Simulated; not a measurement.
# MoAgRb2F6, PBE +U: a self-consistent calculation at fixed positions

Program: an electronic-structure code (development build), plane waves with its own PAW datasets. The cell is a known structure type with other elements put in, at an estimated volume. It was generated, and needn't be a real material.

## Input

Lengths are in Å, energies in eV and positions fractional. Keys for the starting density, mixing and convergence are left out.

```yaml
crystal:
  lattice:
    - [0.0, 4.35672921, 4.35672921]
    - [4.35672921, 0.0, 4.35672921]
    - [4.35672921, 4.35672921, 0.0]
  atoms:
    - { symbol: Mo, position: [0.0, 0.0, 0.0], spin: 3.0 }
    - { symbol: Ag, position: [0.5, 0.5, 0.5] }
    - { symbol: Rb, position: [0.25, 0.25, 0.25] }
    - { symbol: Rb, position: [0.75, 0.75, 0.75] }
    - { symbol: F, position: [0.767402435, 0.232597565, 0.232597565] }
    - { symbol: F, position: [0.232597565, 0.767402435, 0.767402435] }
    - { symbol: F, position: [0.232597565, 0.767402435, 0.232597565] }
    - { symbol: F, position: [0.767402435, 0.232597565, 0.767402435] }
    - { symbol: F, position: [0.232597565, 0.232597565, 0.767402435] }
    - { symbol: F, position: [0.767402435, 0.767402435, 0.232597565] }
kpoints:
  mp_grid: { grid: [4, 4, 4], shift: [0.0, 0.0, 0.0] }
magnetization:
  spin_polarized: true
scf:
  occupations: { method: fermi_dirac }
hamiltonian:
  pseudopotentials: { kind: paw }
  xc: pbe
  hubbard:
    projectors: all-electron-ortho-atomic
    sites: [{ species: Mo, l: d, u_eff: 3.61 }]
basis:
  ecutwfc: 420
```

## Result

- Free energy: -23935.0221 eV per cell, -2393.5022 eV per atom (its zero depends on the PAW datasets)
- Energy extrapolated to zero smearing: -23935.0221 eV per cell
- Valence electrons: 93
- k-points at the start of the run: 8
- Spin: collinear
- Total spin moment of the cell: about 3.0 μB

Electrons near each atom are the smooth valence density's integral over a sphere (radii in Å: Mo 1.40, Ag 1.40, Rb 1.40, F 0.96). The spheres may overlap, only waves up to 11 Å⁻¹ are summed, and the values aren't ionic charges. The spin moments are the program's own, from other spheres that don't overlap.

| Atom | Electrons | Spin moment, μB |
|---|---|---|
| Mo 1 | 12.92 | 1.66 |
| Ag 2 | 17.94 | 0.00 |
| Rb 3 | 7.44 | 0.00 |
| Rb 4 | 7.44 | 0.00 |
| F 5 | 6.74 | 0.03 |
| F 6 | 6.74 | 0.03 |
| F 7 | 6.74 | 0.03 |
| F 8 | 6.74 | 0.03 |
| F 9 | 6.74 | 0.03 |
| F 10 | 6.74 | 0.03 |

Eigenvalues of the Hubbard occupation matrices (spin up; spin down):

- Mo 1 4d: 0.25 0.25 0.99 0.99 0.99; 0.11 0.11 0.11 0.22 0.22

Long-wave Fourier components of the smooth valence density, as its integral over the cell times exp(-iG·r), in electrons:

| h k l | d, Å | Re | Im |
|---|---|---|---|
| 0 0 1 | 5.031 | -1.10 | 0.00 |
| 0 1 0 | 5.031 | -1.10 | 0.00 |
| 1 0 0 | 5.031 | -1.10 | 0.00 |
| 1 1 1 | 5.031 | -1.10 | 0.00 |
| 0 1 1 | 4.357 | 26.6 | 0.00 |
| 1 0 1 | 4.357 | 26.6 | 0.00 |
| 1 1 0 | 4.357 | 26.6 | 0.00 |
| 0 1 -1 | 3.081 | 18.7 | 0.00 |
| 1 0 -1 | 3.081 | 18.7 | 0.00 |
| 1 1 2 | 3.081 | 18.7 | 0.00 |
| 1 2 1 | 3.081 | 18.7 | 0.00 |
| 1 -1 0 | 3.081 | 18.7 | 0.00 |
| 2 1 1 | 3.081 | 18.7 | 0.00 |
| 0 1 2 | 2.627 | -5.90 | 0.00 |

This state isn't known to be the ground state.
